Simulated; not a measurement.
# Eu2Si2, PBE +U: a self-consistent calculation at fixed positions

Program: an electronic-structure code (development build), plane waves with its own PAW datasets. The cell is a known structure type with other elements put in, at an estimated volume. It was generated, and needn't be a real material.

## Input

Lengths are in Å, energies in eV and positions fractional. Keys for the starting density, mixing and convergence are left out.

```yaml
crystal:
  lattice:
    - [0.0, 2.68301967, 2.68301967]
    - [2.68301967, 0.0, 2.68301967]
    - [5.36603934, 5.36603934, 0.0]
  atoms:
    - { symbol: Eu, position: [0.0, 0.0, 0.0], spin: 7.0 }
    - { symbol: Eu, position: [0.0, 0.0, 0.5], spin: -7.0 }
    - { symbol: Si, position: [0.5, 0.5, 0.25] }
    - { symbol: Si, position: [0.5, 0.5, 0.75] }
kpoints:
  mp_grid: { grid: [6, 6, 3], shift: [0.0, 0.0, 0.0] }
magnetization:
  spin_polarized: true
scf:
  occupations: { method: tetrahedron }
hamiltonian:
  pseudopotentials: { kind: paw }
  xc: pbe
  hubbard: { projectors: atomic, sites: [{ species: Eu, l: f, u_eff: 5.5 }] }
basis:
  ecutwfc: 420
```

## Result

- Free energy: -18800.4112 eV per cell, -4700.1028 eV per atom (its zero depends on the PAW datasets)
- Valence electrons: 42
- k-points at the start of the run: 56 (the crystal's symmetry wasn't imposed)
- Spin: collinear
- Total spin moment of the cell: about 0.0 μB

Electrons near each atom are the smooth valence density's integral over a sphere (radii in Å: Eu 1.40, Si 1.40). The spheres may overlap, only waves up to 11 Å⁻¹ are summed, and the values aren't ionic charges. The spin moments are the program's own, from other spheres that don't overlap.

| Atom | Electrons | Spin moment, μB |
|---|---|---|
| Eu 1 | 15.26 | 6.61 |
| Eu 2 | 15.26 | -6.61 |
| Si 3 | 3.52 | 0.00 |
| Si 4 | 3.52 | 0.00 |

Long-wave Fourier components of the smooth valence density, as its integral over the cell times exp(-iG·r), in electrons:

| h k l | d, Å | Re | Im |
|---|---|---|---|
| 0 0 2 | 3.098 | 17.6 | 0.00 |
| 0 1 0 | 3.098 | 17.7 | 0.00 |
| 1 0 0 | 3.098 | 17.7 | 0.00 |
| 1 1 2 | 3.098 | 17.7 | 0.00 |
| 0 1 2 | 2.683 | 18.9 | 0.00 |
| 1 0 2 | 2.683 | 18.9 | 0.00 |
| 1 1 0 | 2.683 | 18.9 | 0.00 |
| 0 1 -2 | 1.897 | 10.8 | 0.00 |
| 1 0 -2 | 1.897 | 10.8 | 0.00 |
| 1 1 4 | 1.897 | 10.8 | 0.00 |
| 1 2 2 | 1.897 | 10.8 | 0.00 |
| 1 -1 0 | 1.897 | 10.8 | 0.00 |
| 2 1 2 | 1.897 | 10.8 | 0.00 |
| 1 1 -2 | 1.618 | 8.18 | 0.00 |

This state isn't known to be the ground state.
